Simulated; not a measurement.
# S2KCr, HSE06: a self-consistent calculation at fixed positions

Program: an electronic-structure code (development build), plane waves with its own PAW datasets. The cell matches entry 1538538 of the Crystallography Open Database, at 1.020 times its volume per atom.

## Input

Lengths are in Å, energies in eV and positions fractional. Keys for the starting density, mixing and convergence are left out.

```yaml
crystal:
  lattice:
    - [1.82068998, 1.05117923, 7.09890947]
    - [-1.82068998, 1.05117923, 7.09890947]
    - [0.0, -2.1023484, 7.09890947]
  atoms:
    - { symbol: S, position: [0.276, 0.276, 0.276] }
    - { symbol: S, position: [0.724, 0.724, 0.724] }
    - { symbol: K, position: [0.5, 0.5, 0.5] }
    - { symbol: Cr, position: [0.0, 0.0, 0.0], spin: 3.0 }
kpoints:
  mp_grid: { grid: [2, 2, 2], shift: [0, 0, 0] }
magnetization:
  spin_polarized: true
scf:
  occupations: { method: fermi_dirac }
hamiltonian:
  pseudopotentials: { kind: paw }
  xc: hse06
basis:
  ecutwfc: 420
```

## Result

The hybrid ran on the mesh above. Its free energy and density were then corrected to a 6×6×6 mesh, by adding the change that a PBE run showed between the two meshes.

- Free energy: -6725.1554 eV per cell, -1681.2889 eV per atom (its zero depends on the PAW datasets)
- Valence electrons: 35
- k-points at the start of the run: 4
- Spin: collinear
- Total spin moment of the cell: about 3.0 μB

Electrons near each atom are the smooth valence density's integral over a sphere (radii in Å: S 1.32, K 1.40, Cr 1.40). The spheres may overlap, only waves up to 11 Å⁻¹ are summed, and the values aren't ionic charges. The spin moments are the program's own, from other spheres that don't overlap.

| Atom | Electrons | Spin moment, μB |
|---|---|---|
| S 1 | 5.46 | -0.13 |
| S 2 | 5.46 | -0.13 |
| K 3 | 7.88 | 0.00 |
| Cr 4 | 13.30 | 2.94 |

Long-wave Fourier components of the smooth valence density, as its integral over the cell times exp(-iG·r), in electrons:

| h k l | d, Å | Re | Im |
|---|---|---|---|
| 1 1 1 | 7.099 | 9.94 | 0.00 |
| 2 2 2 | 3.550 | 12.1 | 0.00 |
| 0 0 1 | 3.119 | 3.39 | 0.00 |
| 0 1 0 | 3.119 | 3.39 | 0.00 |
| 1 0 0 | 3.119 | 3.39 | 0.00 |
| 0 1 1 | 3.024 | 9.29 | 0.00 |
| 1 0 1 | 3.024 | 9.29 | 0.00 |
| 1 1 0 | 3.024 | 9.29 | 0.00 |
| 1 1 2 | 2.713 | 16.8 | 0.00 |
| 2 1 1 | 2.713 | 16.8 | 0.00 |
| 1 2 1 | 2.713 | 16.8 | 0.00 |
| 2 1 2 | 2.534 | 1.33 | 0.00 |
| 1 2 2 | 2.534 | 1.33 | 0.00 |
| 2 2 1 | 2.534 | 1.33 | 0.00 |

This state isn't known to be the ground state. A hybrid can settle in a wrong state on a partly filled d or f shell, so these values are doubtful.
